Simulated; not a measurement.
# SnLiPd2, PBE: a self-consistent calculation at fixed positions

Program: an electronic-structure code (development build), plane waves with its own PAW datasets. The cell is strained, with displaced atoms. It was generated, and needn't be a real material.

## Input

Lengths are in Å, energies in eV and positions fractional. Keys for the starting density, mixing and convergence are left out.

```yaml
crystal:
  lattice:
    - [-0.052784, 3.200535, 3.223479]
    - [3.191679, -0.072056, 3.242751]
    - [3.155273, 3.183401, -0.035649]
  atoms:
    - { symbol: Sn, position: [0.005676, 0.995367, 0.991991] }
    - { symbol: Li, position: [0.501684, 0.498225, 0.491114] }
    - { symbol: Pd, position: [0.247583, 0.251347, 0.254556] }
    - { symbol: Pd, position: [0.750225, 0.75116, 0.741913] }
kpoints:
  mp_grid: { grid: [5, 5, 5], shift: [0.0, 0.5, 0.5] }
magnetization:
  spin_polarized: false
scf:
  occupations: { method: fermi_dirac }
  lower_state_search: "off"
hamiltonian:
  pseudopotentials: { kind: paw }
  xc: pbe
basis:
  ecutwfc: 420
```

## Result

- Free energy: -20177.1348 eV per cell, -5044.2837 eV per atom (its zero depends on the PAW datasets)
- Energy extrapolated to zero smearing: -20177.1017 eV per cell
- Valence electrons: 53
- k-points at the start of the run: 63
- Spin: not polarised

Electrons near each atom are the smooth valence density's integral over a sphere (radii in Å: Sn 1.40, Li 1.40, Pd 1.40). The spheres may overlap, only waves up to 11 Å⁻¹ are summed, and the values aren't ionic charges.

| Atom | Electrons |
|---|---|
| Sn 1 | 12.31 |
| Li 2 | 2.83 |
| Pd 3 | 17.25 |
| Pd 4 | 17.25 |

Long-wave Fourier components of the smooth valence density, as its integral over the cell times exp(-iG·r), in electrons:

| h k l | d, Å | Re | Im |
|---|---|---|---|
| 0 1 0 | 3.774 | 7.51 | 0.26 |
| 1 0 0 | 3.745 | 7.70 | -0.32 |
| 0 0 1 | 3.717 | 6.36 | 0.35 |
| 1 1 1 | 3.663 | 8.21 | 0.30 |
| 1 1 0 | 3.251 | -14.1 | -0.03 |
| 1 0 1 | 3.227 | -14.0 | -0.23 |
| 0 1 1 | 3.199 | -14.0 | 0.74 |
| 0 1 -1 | 2.310 | 25.8 | -0.54 |
| 1 -1 0 | 2.304 | 25.7 | -0.17 |
| 1 0 -1 | 2.286 | 25.5 | -0.71 |
| 1 2 1 | 2.274 | 25.3 | 0.59 |
| 2 1 1 | 2.271 | 25.3 | 0.42 |
| 1 1 2 | 2.241 | 24.8 | 1.11 |
| 1 -1 1 | 1.969 | 3.17 | -0.14 |

This state isn't known to be the ground state.
